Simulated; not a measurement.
# V2Cl2O2, PBE +U: a self-consistent calculation at fixed positions

Program: an electronic-structure code (development build), plane waves with its own PAW datasets. The cell is strained, with displaced atoms. It was generated, and needn't be a real material.

## Input

Lengths are in Å, energies in eV and positions fractional. Keys for the starting density, mixing and convergence are left out.

```yaml
crystal:
  lattice:
    - [3.771875, -0.055516, 0.011848]
    - [-0.048466, 3.300938, -0.023814]
    - [0.024792, -0.057082, 8.012276]
  atoms:
    - { symbol: V, position: [0.026103, 0.479448, 0.126371] }
    - { symbol: V, position: [0.487294, 0.980292, 0.894362] }
    - { symbol: Cl, position: [0.9803, 0.047292, 0.32737] }
    - { symbol: Cl, position: [0.471966, 0.511051, 0.688614] }
    - { symbol: O, position: [0.989099, 0.008111, 0.937091] }
    - { symbol: O, position: [0.526161, 0.475255, 0.055372] }
kpoints:
  mp_grid: { grid: [5, 6, 3], shift: [0.5, 0.0, 0.0] }
magnetization:
  spin_polarized: true
scf:
  occupations: { method: fermi_dirac }
hamiltonian:
  pseudopotentials: { kind: paw }
  xc: pbe
  hubbard:
    projectors: all-electron-ortho-atomic
    sites: [{ species: V, l: d, u_eff: 2.81 }]
basis:
  ecutwfc: 420
```

## Result

- Free energy: -9120.4891 eV per cell, -1520.0815 eV per atom (its zero depends on the PAW datasets)
- Energy extrapolated to zero smearing: -9120.4840 eV per cell
- Valence electrons: 52
- k-points at the start of the run: 46
- Spin: collinear
- Total spin moment of the cell: about 4.0 μB

Electrons near each atom are the smooth valence density's integral over a sphere (radii in Å: V 1.40, Cl 1.28, O 0.95). The spheres may overlap, only waves up to 11 Å⁻¹ are summed, and the values aren't ionic charges. The spin moments are the program's own, from other spheres that don't overlap.

| Atom | Electrons | Spin moment, μB |
|---|---|---|
| V 1 | 12.51 | 1.55 |
| V 2 | 12.74 | 1.46 |
| Cl 3 | 6.33 | -0.01 |
| Cl 4 | 6.32 | -0.01 |
| O 5 | 5.77 | -0.01 |
| O 6 | 5.78 | -0.01 |

Long-wave Fourier components of the smooth valence density, as its integral over the cell times exp(-iG·r), in electrons:

| h k l | d, Å | Re | Im |
|---|---|---|---|
| 0 0 1 | 8.011 | 23.2 | -0.58 |
| 0 0 2 | 4.006 | 3.61 | 0.66 |
| 1 0 0 | 3.771 | 0.00 | -1.36 |
| 1 0 1 | 3.419 | -0.57 | -16.2 |
| 1 0 -1 | 3.404 | -1.90 | 15.1 |
| 0 1 0 | 3.300 | -0.12 | -1.94 |
| 0 1 -1 | 3.066 | 3.19 | -8.22 |
| 0 1 1 | 3.036 | -2.27 | 7.35 |
| 1 0 2 | 2.754 | -2.90 | -4.19 |
| 1 0 -2 | 2.737 | -0.74 | 5.74 |
| 0 0 3 | 2.671 | 0.55 | 1.14 |
| 0 1 -2 | 2.565 | 3.38 | -23.7 |
| 0 1 2 | 2.529 | 0.83 | 23.2 |
| 1 -1 0 | 2.520 | -1.51 | 3.36 |

This state isn't known to be the ground state.
